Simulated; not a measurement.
# Ge6Lu6Ir4, a composed functional: a self-consistent calculation at fixed positions

Program: an electronic-structure code (development build), plane waves with its own PAW datasets. The cell matches entry 1537054 of the Crystallography Open Database, at 0.969 times its volume per atom.

## Input

Lengths are in Å, energies in eV and positions fractional. Keys for the starting density, mixing and convergence are left out.

```yaml
crystal:
  lattice:
    - [2.11055146, 5.04305508, 0.0]
    - [2.11055146, -5.04305508, 0.0]
    - [0.0, 0.0, -13.84501962]
  atoms:
    - { symbol: Ge, position: [0.848, 0.152, 0.75] }
    - { symbol: Ge, position: [0.152, 0.848, 0.25] }
    - { symbol: Lu, position: [0.41515, 0.58485, 0.88946] }
    - { symbol: Lu, position: [0.58485, 0.41515, 0.38946] }
    - { symbol: Lu, position: [0.58485, 0.41515, 0.11054] }
    - { symbol: Lu, position: [0.41515, 0.58485, 0.61054] }
    - { symbol: Ir, position: [0.70089, 0.29911, 0.898] }
    - { symbol: Ir, position: [0.29911, 0.70089, 0.398] }
    - { symbol: Ir, position: [0.29911, 0.70089, 0.102] }
    - { symbol: Ir, position: [0.70089, 0.29911, 0.602] }
    - { symbol: Ge, position: [0.122, 0.878, 0.96474] }
    - { symbol: Ge, position: [0.878, 0.122, 0.46474] }
    - { symbol: Ge, position: [0.878, 0.122, 0.03526] }
    - { symbol: Ge, position: [0.122, 0.878, 0.53526] }
    - { symbol: Lu, position: [0.14125, 0.85875, 0.75] }
    - { symbol: Lu, position: [0.85875, 0.14125, 0.25] }
kpoints:
  mp_grid: { grid: [5, 5, 2], shift: [0.5, 0.5, 0.0] }
magnetization:
  spin_polarized: false
scf:
  occupations: { method: fermi_dirac, width: 0.0692 }
  lower_state_search: "off"
hamiltonian:
  pseudopotentials: { kind: paw }
  xc: { exchange: r2scan, correlation: pbe }
basis:
  ecutwfc: 500
```

## Result

- Free energy: -162065.2694 eV per cell, -10129.0793 eV per atom (its zero depends on the PAW datasets)
- Energy extrapolated to zero smearing: -162065.2229 eV per cell
- Valence electrons: 302
- k-points at the start of the run: 18
- Spin: not polarised

Electrons near each atom are the smooth valence density's integral over a sphere (radii in Å: Ge 1.40, Lu 1.40, Ir 1.40). The spheres may overlap, only waves up to 11 Å⁻¹ are summed, and the values aren't ionic charges.

| Atom | Electrons |
|---|---|
| Ge 1 | 13.36 |
| Ge 2 | 13.36 |
| Lu 3 | 22.94 |
| Lu 4 | 22.94 |
| Lu 5 | 22.94 |
| Lu 6 | 22.94 |
| Ir 7 | 16.31 |
| Ir 8 | 16.31 |
| Ir 9 | 16.31 |
| Ir 10 | 16.31 |
| Ge 11 | 13.43 |
| Ge 12 | 13.43 |
| Ge 13 | 13.43 |
| Ge 14 | 13.43 |
| Lu 15 | 22.88 |
| Lu 16 | 22.88 |

Long-wave Fourier components of the smooth valence density, as its integral over the cell times exp(-iG·r), in electrons:

| h k l | d, Å | Re | Im |
|---|---|---|---|
| 0 0 2 | 6.923 | 8.85 | 0.00 |
| 1 -1 0 | 5.043 | -19.3 | 0.00 |
| 1 -1 1 | 4.739 | 1.02 | 0.00 |
| 1 -1 -1 | 4.739 | -1.02 | 0.00 |
| 1 -1 2 | 4.076 | 12.4 | 0.00 |
| 1 -1 -2 | 4.076 | 12.4 | 0.00 |
| 0 1 0 | 3.894 | -13.2 | 0.00 |
| 1 0 0 | 3.894 | -13.2 | 0.00 |
| 0 1 1 | 3.748 | -16.2 | 0.00 |
| 0 1 -1 | 3.748 | 16.2 | 0.00 |
| 1 0 1 | 3.748 | 16.2 | 0.00 |
| 1 0 -1 | 3.748 | -16.2 | 0.00 |
| 0 0 4 | 3.461 | -22.9 | 0.00 |
| 1 -1 3 | 3.405 | -22.4 | 0.00 |

This state isn't known to be the ground state.
